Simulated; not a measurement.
# KF3V, a composed functional: a self-consistent calculation at fixed positions

Program: an electronic-structure code (development build), plane waves with its own PAW datasets. The cell is a known structure type with other elements put in, at an estimated volume. It was generated, and needn't be a real material.

## Input

Lengths are in Å, energies in eV and positions fractional. Keys for the starting density, mixing and convergence are left out.

```yaml
crystal:
  lattice:
    - [4.173013, 0.0, 0.0]
    - [0.0, 4.173013, 0.0]
    - [0.0, 0.0, 4.173013]
  atoms:
    - { symbol: K, position: [0.0, 0.0, 0.0], spin: 0.0 }
    - { symbol: F, position: [0.0, 0.5, 0.5], spin: 0.0 }
    - { symbol: F, position: [0.5, 0.0, 0.5], spin: 0.0 }
    - { symbol: F, position: [0.5, 0.5, 0.0], spin: 0.0 }
    - { symbol: V, position: [0.5, 0.5, 0.5], spin: 2.0 }
kpoints:
  mp_grid: { grid: [3, 3, 3], shift: [0, 0, 0] }
magnetization:
  spin_polarized: true
scf:
  occupations: { method: fermi_dirac }
hamiltonian:
  pseudopotentials: { kind: paw }
  xc: { preset: r2scan0, exx: 0.227 }
basis:
  ecutwfc: 500
```

## Result

The hybrid ran on the mesh above. Its free energy and density were then corrected to a 4×4×4 mesh, by adding the change that an r2SCAN run showed between the two meshes.

- Free energy: -6893.7371 eV per cell, -1378.7474 eV per atom (its zero depends on the PAW datasets)
- Valence electrons: 43
- k-points at the start of the run: 4
- Spin: collinear
- Total spin moment of the cell: about 3.0 μB

Electrons near each atom are the smooth valence density's integral over a sphere (radii in Å: K 1.40, F 0.96, V 1.40). The spheres may overlap, only waves up to 11 Å⁻¹ are summed, and the values aren't ionic charges. The spin moments are the program's own, from other spheres that don't overlap.

| Atom | Electrons | Spin moment, μB |
|---|---|---|
| K 1 | 7.81 | 0.00 |
| F 2 | 6.78 | 0.03 |
| F 3 | 6.78 | 0.03 |
| F 4 | 6.78 | 0.03 |
| V 5 | 12.21 | 2.31 |

Long-wave Fourier components of the smooth valence density, as its integral over the cell times exp(-iG·r), in electrons:

| h k l | d, Å | Re | Im |
|---|---|---|---|
| 0 0 1 | 4.173 | -9.90 | 0.00 |
| 0 1 0 | 4.173 | -9.90 | 0.00 |
| 1 0 0 | 4.173 | -9.90 | 0.00 |
| 0 1 1 | 2.951 | 7.74 | 0.00 |
| 0 1 -1 | 2.951 | 7.74 | 0.00 |
| 1 0 1 | 2.951 | 7.74 | 0.00 |
| 1 0 -1 | 2.951 | 7.74 | 0.00 |
| 1 1 0 | 2.951 | 7.74 | 0.00 |
| 1 -1 0 | 2.951 | 7.74 | 0.00 |
| 1 1 1 | 2.409 | 11.3 | 0.00 |
| 1 1 -1 | 2.409 | 11.3 | 0.00 |
| 1 -1 1 | 2.409 | 11.3 | 0.00 |
| 1 -1 -1 | 2.409 | 11.3 | 0.00 |
| 0 0 2 | 2.087 | 21.9 | 0.00 |

This state isn't known to be the ground state. A hybrid can settle in a wrong state on a partly filled d or f shell, so these values are doubtful.
